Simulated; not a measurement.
# Fe4Se4, PBE with spin-orbit coupling: a self-consistent calculation at fixed positions

Program: an electronic-structure code (development build), plane waves with its own PAW datasets. The cell is a known structure type with other elements put in, at an estimated volume. It was generated, and needn't be a real material.

## Input

Lengths are in Å, energies in eV and positions fractional. Keys for the starting density, mixing and convergence are left out.

```yaml
crystal:
  lattice:
    - [3.704562, 0.0, 0.0]
    - [-1.852281, 3.208246, 0.0]
    - [0.0, 0.0, 10.838976]
  atoms:
    - { symbol: Fe, position: [0.0, 0.0, 0.0], spin: 4, spin_axis: [0.05952, 0.77633, 0.62752] }
    - { symbol: Fe, position: [0.0, 0.0, 0.5], spin: 4, spin_axis: [0.05952, 0.77633, 0.62752] }
    - { symbol: Fe, position: [0.0, 0.0, 0.25], spin: 4, spin_axis: [0.05952, 0.77633, 0.62752] }
    - { symbol: Fe, position: [0.0, 0.0, 0.75], spin: 4, spin_axis: [0.05952, 0.77633, 0.62752] }
    - { symbol: Se, position: [0.33333, 0.66667, 0.125] }
    - { symbol: Se, position: [0.33333, 0.66667, 0.625] }
    - { symbol: Se, position: [0.66666, 0.33333, 0.375] }
    - { symbol: Se, position: [0.66666, 0.33333, 0.875] }
kpoints:
  mp_grid: { grid: [6, 6, 2], shift: [0.0, 0.0, 0.0] }
magnetization:
  noncollinear: true
  spin_orbit: true
scf:
  occupations: { method: fermi_dirac }
hamiltonian:
  pseudopotentials: { kind: paw_fr }
  xc: pbe
basis:
  ecutwfc: 420
```

## Result

- Free energy: -39800.2236 eV per cell, -4975.0280 eV per atom (its zero depends on the PAW datasets)
- Energy extrapolated to zero smearing: -39800.0271 eV per cell
- Valence electrons: 128
- k-points at the start of the run: 40
- Spin: spinor wavefunctions
- Total spin moment of the cell: about (0.7, 9.4, 0.1) μB

Electrons near each atom are the smooth valence density's integral over a sphere (radii in Å: Fe 1.40, Se 1.40). The spheres may overlap, only waves up to 11 Å⁻¹ are summed, and the values aren't ionic charges. The spin moments are the program's own, under a smooth weight round each atom that overlaps its neighbours', so an atom can show some of a neighbour's spin and they needn't add up to the total.

| Atom | Electrons | Spin moment (x, y, z), μB |
|---|---|---|
| Fe 1 | 15.65 | 0.17, 2.19, 0.02 |
| Fe 2 | 15.65 | 0.17, 2.19, 0.02 |
| Fe 3 | 15.65 | 0.17, 2.19, 0.02 |
| Fe 4 | 15.65 | 0.17, 2.19, 0.02 |
| Se 5 | 15.20 | 0.00, 0.05, 0.00 |
| Se 6 | 15.20 | 0.00, 0.05, 0.00 |
| Se 7 | 15.20 | 0.00, 0.05, 0.00 |
| Se 8 | 15.20 | 0.00, 0.05, 0.00 |

Long-wave Fourier components of the smooth valence density, as its integral over the cell times exp(-iG·r), in electrons:

| h k l | d, Å | Re | Im |
|---|---|---|---|
| 0 1 0 | 3.208 | 24.7 | 0.00 |
| 1 0 0 | 3.208 | 24.7 | 0.00 |
| 1 -1 0 | 3.208 | 24.7 | 0.00 |
| 0 1 2 | 2.761 | 35.5 | 0.00 |
| 0 1 -2 | 2.761 | -35.5 | 0.00 |
| 1 0 2 | 2.761 | -35.5 | 0.00 |
| 1 0 -2 | 2.761 | 35.5 | 0.00 |
| 1 -1 2 | 2.761 | 35.5 | 0.00 |
| 1 -1 -2 | 2.761 | -35.5 | 0.00 |
| 0 0 4 | 2.710 | 2.43 | 0.00 |
| 0 1 4 | 2.070 | 50.8 | 0.00 |
| 0 1 -4 | 2.070 | 50.8 | 0.00 |
| 1 0 4 | 2.070 | 50.8 | 0.00 |
| 1 0 -4 | 2.070 | 50.8 | 0.00 |

This state isn't known to be the ground state.
